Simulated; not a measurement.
# Co3TbGa2, PBE: a self-consistent calculation at fixed positions

Program: an electronic-structure code (development build), plane waves with its own PAW datasets. The cell is a slab in vacuum. It was generated, and needn't be a real material.

## Input

Lengths are in Å, energies in eV and positions fractional. Keys for the starting density, mixing and convergence are left out.

```yaml
crystal:
  lattice:
    - [14.944627, 0.0, 0.0]
    - [0.117026, -4.028403, 0.0]
    - [0.0, 0.0, 16.944119]
  atoms:
    - { symbol: Co, position: [0.879396, 0.451297, 0.187527] }
    - { symbol: Co, position: [0.642548, 0.419581, 0.095435] }
    - { symbol: Co, position: [0.110113, 0.410567, 0.086456] }
    - { symbol: Tb, position: [0.345928, 0.125568, 0.213721] }
    - { symbol: Ga, position: [0.700439, 0.926207, 0.198442] }
    - { symbol: Ga, position: [0.037348, 0.943967, 0.184631] }
kpoints:
  mp_grid: { grid: [2, 5, 1], shift: [0.5, 0.0, 0.0] }
magnetization:
  spin_polarized: true
scf:
  occupations: { method: gaussian, width: 0.2461 }
hamiltonian:
  pseudopotentials: { kind: paw }
  xc: pbe
basis:
  ecutwfc: 420
```

## Result

- Free energy: -32874.7242 eV per cell, -5479.1207 eV per atom (its zero depends on the PAW datasets)
- Energy extrapolated to zero smearing: -32874.5344 eV per cell
- Valence electrons: 96
- k-points at the start of the run: 5
- Spin: collinear
- Total spin moment of the cell: about 0.7 μB

Electrons near each atom are the smooth valence density's integral over a sphere (radii in Å: Co 1.39, Tb 1.40, Ga 1.40). The spheres may overlap, only waves up to 11 Å⁻¹ are summed, and the values aren't ionic charges. The spin moments are the program's own, from other spheres that don't overlap.

| Atom | Electrons | Spin moment, μB |
|---|---|---|
| Co 1 | 15.74 | 2.24 |
| Co 2 | 15.82 | 2.14 |
| Co 3 | 15.81 | 2.13 |
| Tb 4 | 16.62 | -5.58 |
| Ga 5 | 11.56 | -0.04 |
| Ga 6 | 11.59 | -0.04 |

Long-wave Fourier components of the smooth valence density, as its integral over the cell times exp(-iG·r), in electrons:

| h k l | d, Å | Re | Im |
|---|---|---|---|
| 0 0 1 | 16.944 | 48.1 | -75.6 |
| 1 0 0 | 14.938 | 12.7 | 7.99 |
| 1 0 1 | 11.205 | 14.9 | -4.27 |
| 1 0 -1 | 11.205 | 1.72 | 14.8 |
| 0 0 2 | 8.472 | -31.8 | -65.1 |
| 2 0 0 | 7.469 | -4.75 | -12.1 |
| 1 0 2 | 7.369 | 6.52 | -14.6 |
| 1 0 -2 | 7.369 | -11.6 | 9.23 |
| 2 0 1 | 6.835 | 1.16 | -16.1 |
| 2 0 -1 | 6.835 | -1.58 | -25.8 |
| 0 0 3 | 5.648 | -49.1 | -1.87 |
| 2 0 2 | 5.603 | -12.9 | -27.0 |
| 2 0 -2 | 5.603 | 22.9 | -28.3 |
| 1 0 3 | 5.283 | -8.01 | -13.4 |

This state isn't known to be the ground state. An open f shell has many self-consistent states, and a run often ends in a higher one.
